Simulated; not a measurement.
# Fe2Al2, PBE: a self-consistent calculation at fixed positions

Program: an electronic-structure code (development build), plane waves with its own PAW datasets. The cell is a known structure type with other elements put in, at an estimated volume. It was generated, and needn't be a real material.

## Input

Lengths are in Å, energies in eV and positions fractional. Keys for the starting density, mixing and convergence are left out.

```yaml
crystal:
  lattice:
    - [5.870042, 0.0, 0.0]
    - [0.0, 2.935021, 0.0]
    - [0.0, 0.0, 2.935021]
  atoms:
    - { symbol: Fe, position: [0.0, 0.0, 0.0], spin: 3.9, spin_axis: [0.0, 0.0, 1.0] }
    - { symbol: Al, position: [0.25, 0.5, 0.5] }
    - { symbol: Fe, position: [0.5, 0.0, 0.0], spin: 3.9, spin_axis: [0.86603, 0.0, -0.5] }
    - { symbol: Al, position: [0.75, 0.5, 0.5] }
kpoints:
  mp_grid: { grid: [3, 6, 6], shift: [0.5, 0.0, 0.0] }
magnetization:
  noncollinear: true
  spin_orbit: false
scf:
  occupations: { method: fermi_dirac }
hamiltonian:
  pseudopotentials: { kind: paw }
  xc: pbe
basis:
  ecutwfc: 420
```

## Result

The moments were held by a constraint that the input above leaves out: spin_locking {"lock_directions": true}.

- Free energy: -10037.2149 eV per cell, -2509.3037 eV per atom (its zero depends on the PAW datasets)
- Energy extrapolated to zero smearing: -10037.1343 eV per cell
- Valence electrons: 38
- k-points at the start of the run: 20
- Spin: spinor wavefunctions
- Total spin moment of the cell: about (0.7, 0.0, 0.4) μB

Electrons near each atom are the smooth valence density's integral over a sphere (radii in Å: Fe 1.40, Al 1.40). The spheres may overlap, only waves up to 11 Å⁻¹ are summed, and the values aren't ionic charges. The spin moments are the program's own, under a smooth weight round each atom that overlaps its neighbours', so an atom can show some of a neighbour's spin and they needn't add up to the total.

| Atom | Electrons | Spin moment (x, y, z), μB |
|---|---|---|
| Fe 1 | 15.92 | 0.00, 0.00, 0.75 |
| Al 2 | 2.56 | -0.01, 0.00, 0.00 |
| Fe 3 | 15.92 | 0.65, 0.00, -0.37 |
| Al 4 | 2.56 | -0.01, 0.00, 0.00 |

Long-wave Fourier components of the smooth valence density, as its integral over the cell times exp(-iG·r), in electrons:

| h k l | d, Å | Re | Im |
|---|---|---|---|
| 0 0 1 | 2.935 | 21.7 | 0.00 |
| 0 1 0 | 2.935 | 21.7 | 0.00 |
| 2 0 0 | 2.935 | 21.7 | 0.00 |
| 0 1 1 | 2.075 | 17.1 | 0.00 |
| 0 1 -1 | 2.075 | 17.1 | 0.00 |
| 2 0 1 | 2.075 | 17.1 | 0.00 |
| 2 0 -1 | 2.075 | 17.1 | 0.00 |
| 2 1 0 | 2.075 | 17.1 | 0.00 |
| 2 -1 0 | 2.075 | 17.1 | 0.00 |
| 2 1 1 | 1.694 | 14.3 | 0.00 |
| 2 1 -1 | 1.694 | 14.3 | 0.00 |
| 2 -1 1 | 1.694 | 14.3 | 0.00 |
| 2 -1 -1 | 1.694 | 14.3 | 0.00 |
| 0 0 2 | 1.468 | 11.2 | 0.00 |
